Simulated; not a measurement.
# CsH, a composed functional: a self-consistent calculation at fixed positions

Program: an electronic-structure code (development build), plane waves with its own PAW datasets. The cell is strained, with displaced atoms. It was generated, and needn't be a real material.

## Input

Lengths are in Å, energies in eV and positions fractional. Keys for the starting density, mixing and convergence are left out.

```yaml
crystal:
  lattice:
    - [0.028227, 3.107853, 3.054556]
    - [3.231417, -0.045312, 3.128095]
    - [3.139529, 3.089503, 0.046577]
  atoms:
    - { symbol: Cs, position: [0.941481, 0.026185, 0.046186] }
    - { symbol: H, position: [0.567435, 0.434575, 0.518489] }
kpoints:
  mp_grid: { grid: [5, 5, 5], shift: [0.0, 0.0, 0.0] }
magnetization:
  spin_polarized: false
scf:
  occupations: { method: gaussian, width: 0.026 }
  lower_state_search: "off"
hamiltonian:
  pseudopotentials: { kind: paw }
  xc: { exchange: { rpw86: 0.52, rpbe: 0.48 }, correlation: lyp }
basis:
  ecutwfc: 420
```

## Result

- Free energy: -5715.6591 eV per cell, -2857.8296 eV per atom (its zero depends on the PAW datasets)
- Energy extrapolated to zero smearing: -5715.6591 eV per cell
- Valence electrons: 10
- k-points at the start of the run: 63
- Spin: not polarised

Electrons near each atom are the smooth valence density's integral over a sphere (radii in Å: Cs 1.40, H 0.66). The spheres may overlap, only waves up to 11 Å⁻¹ are summed, and the values aren't ionic charges.

| Atom | Electrons |
|---|---|
| Cs 1 | 6.68 |
| H 2 | 0.64 |

Long-wave Fourier components of the smooth valence density, as its integral over the cell times exp(-iG·r), in electrons:

| h k l | d, Å | Re | Im |
|---|---|---|---|
| 0 1 0 | 3.683 | 3.21 | -1.08 |
| 1 1 1 | 3.613 | 3.07 | -0.23 |
| 1 0 0 | 3.568 | 2.85 | 1.84 |
| 0 0 1 | 3.542 | 2.82 | -1.02 |
| 0 1 1 | 3.169 | 3.93 | -1.21 |
| 1 0 1 | 3.121 | 4.06 | -0.22 |
| 1 1 0 | 3.066 | 4.00 | 0.63 |
| 1 2 1 | 2.247 | 1.74 | -0.14 |
| 1 -1 0 | 2.246 | 1.44 | 0.19 |
| 1 1 2 | 2.202 | 1.57 | -0.54 |
| 0 1 -1 | 2.196 | 1.57 | 0.42 |
| 2 1 1 | 2.178 | 1.47 | 0.00 |
| 1 0 -1 | 2.163 | 1.31 | 0.45 |
| 0 2 1 | 1.936 | 0.05 | -0.56 |

This state isn't known to be the ground state.
